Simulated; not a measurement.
# Cl2O2Sc2, r2SCAN: a self-consistent calculation at fixed positions

Program: an electronic-structure code (development build), plane waves with its own PAW datasets. The cell is a known structure type with other elements put in, then strained and with its atoms displaced. It was generated, and needn't be a real material.

## Input

Lengths are in Å, energies in eV and positions fractional. Keys for the starting density, mixing and convergence are left out.

```yaml
crystal:
  lattice:
    - [3.411247, -0.023559, -0.027859]
    - [-0.026238, 3.800143, 0.068162]
    - [-0.068265, 0.149966, 8.336115]
  atoms:
    - { symbol: Cl, position: [0.226971, 0.208838, 0.17982] }
    - { symbol: Cl, position: [0.754102, 0.724627, 0.832818] }
    - { symbol: O, position: [0.752668, 0.764841, 0.485725] }
    - { symbol: O, position: [0.224687, 0.249572, 0.537658] }
    - { symbol: Sc, position: [0.739317, 0.238933, 0.401755] }
    - { symbol: Sc, position: [0.287791, 0.777748, 0.60906] }
kpoints:
  mp_grid: { grid: [5, 5, 2], shift: [0.5, 0.0, 0.0] }
magnetization:
  spin_polarized: false
scf:
  occupations: { method: methfessel_paxton, width: 0.0115 }
  lower_state_search: "off"
hamiltonian:
  pseudopotentials: { kind: paw }
  xc: r2scan
basis:
  ecutwfc: 500
```

## Result

- Free energy: -7598.8933 eV per cell, -1266.4822 eV per atom (its zero depends on the PAW datasets)
- Energy extrapolated to zero smearing: -7598.8933 eV per cell
- Valence electrons: 48
- k-points at the start of the run: 26
- Spin: not polarised

Electrons near each atom are the smooth valence density's integral over a sphere (radii in Å: Cl 1.28, O 0.95, Sc 1.40). The spheres may overlap, only waves up to 11 Å⁻¹ are summed, and the values aren't ionic charges.

| Atom | Electrons |
|---|---|
| Cl 1 | 6.26 |
| Cl 2 | 6.27 |
| O 3 | 5.92 |
| O 4 | 5.90 |
| Sc 5 | 10.23 |
| Sc 6 | 10.46 |

Long-wave Fourier components of the smooth valence density, as its integral over the cell times exp(-iG·r), in electrons:

| h k l | d, Å | Re | Im |
|---|---|---|---|
| 0 0 1 | 8.331 | -21.2 | 1.18 |
| 0 0 2 | 4.166 | 8.37 | -1.29 |
| 0 1 0 | 3.798 | 2.78 | 0.00 |
| 0 1 1 | 3.503 | -16.0 | -0.55 |
| 1 0 0 | 3.411 | -0.54 | 0.27 |
| 0 1 -1 | 3.410 | 12.2 | 1.69 |
| 1 0 -1 | 3.174 | -1.49 | 0.72 |
| 1 0 1 | 3.139 | 3.55 | -1.23 |
| 0 1 2 | 2.858 | 4.18 | -1.64 |
| 0 0 3 | 2.777 | -9.32 | 1.99 |
| 0 1 -2 | 2.758 | -3.17 | 1.49 |
| 1 0 -2 | 2.660 | 17.9 | 1.17 |
| 1 0 2 | 2.619 | -17.7 | 1.93 |
| 1 -1 0 | 2.555 | 2.52 | 0.55 |

This state isn't known to be the ground state.
